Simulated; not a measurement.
# Zn5Al5, PBE: a self-consistent calculation at fixed positions

Program: an electronic-structure code (development build), plane waves with its own PAW datasets. The cell is a known structure type with other elements put in, then strained and with its atoms displaced. It was generated, and needn't be a real material.

## Input

Lengths are in Å, energies in eV and positions fractional. Keys for the starting density, mixing and convergence are left out.

```yaml
crystal:
  lattice:
    - [0.0281, 4.281494, 0.001304]
    - [5.167735, -2.105801, 3.627081]
    - [5.156651, 2.173494, -3.571746]
  atoms:
    - { symbol: Zn, position: [0.046297, 0.015898, 0.97817] }
    - { symbol: Zn, position: [0.006132, 0.307214, 0.231704] }
    - { symbol: Zn, position: [0.990666, 0.724411, 0.759079] }
    - { symbol: Zn, position: [0.347081, 0.425604, 0.779846] }
    - { symbol: Zn, position: [0.682195, 0.551392, 0.233471] }
    - { symbol: Al, position: [0.018936, 0.512545, 0.49888] }
    - { symbol: Al, position: [0.648501, 0.834096, 0.447087] }
    - { symbol: Al, position: [0.321261, 0.126188, 0.535334] }
    - { symbol: Al, position: [0.383098, 0.77131, 0.996551] }
    - { symbol: Al, position: [0.584031, 0.211688, 0.995869] }
kpoints:
  mp_grid: { grid: [5, 3, 3], shift: [0.0, 0.5, 0.5] }
magnetization:
  spin_polarized: false
scf:
  occupations: { method: fermi_dirac }
  lower_state_search: "off"
hamiltonian:
  pseudopotentials: { kind: paw }
  xc: pbe
basis:
  ecutwfc: 420
```

## Result

- Free energy: -19280.7429 eV per cell, -1928.0743 eV per atom (its zero depends on the PAW datasets)
- Energy extrapolated to zero smearing: -19280.6928 eV per cell
- Valence electrons: 75
- k-points at the start of the run: 23
- Spin: not polarised

Electrons near each atom are the smooth valence density's integral over a sphere (radii in Å: Zn 1.40, Al 1.40). The spheres may overlap, only waves up to 11 Å⁻¹ are summed, and the values aren't ionic charges.

| Atom | Electrons |
|---|---|
| Zn 1 | 11.68 |
| Zn 2 | 11.51 |
| Zn 3 | 11.56 |
| Zn 4 | 11.54 |
| Zn 5 | 11.53 |
| Al 6 | 2.24 |
| Al 7 | 2.04 |
| Al 8 | 2.05 |
| Al 9 | 2.12 |
| Al 10 | 2.16 |

Long-wave Fourier components of the smooth valence density, as its integral over the cell times exp(-iG·r), in electrons:

| h k l | d, Å | Re | Im |
|---|---|---|---|
| 0 1 0 | 5.936 | -13.5 | -1.46 |
| 0 0 1 | 5.876 | 13.8 | 1.27 |
| 0 1 1 | 5.162 | -3.75 | 1.69 |
| 1 0 1 | 3.973 | 23.9 | -3.34 |
| 1 -1 0 | 3.936 | 18.4 | -4.83 |
| 1 0 0 | 3.681 | 16.8 | -2.06 |
| 1 -1 1 | 3.679 | 17.4 | 3.66 |
| 0 1 -1 | 3.600 | 16.6 | -5.71 |
| 0 2 1 | 3.118 | 4.40 | -2.70 |
| 0 1 2 | 3.092 | 26.8 | 1.30 |
| 1 1 1 | 3.021 | -22.8 | 0.14 |
| 1 0 2 | 3.004 | 2.55 | -3.84 |
| 1 -2 0 | 2.988 | -20.2 | -0.20 |
| 1 -1 -1 | 2.973 | 2.57 | -5.57 |

This state isn't known to be the ground state.
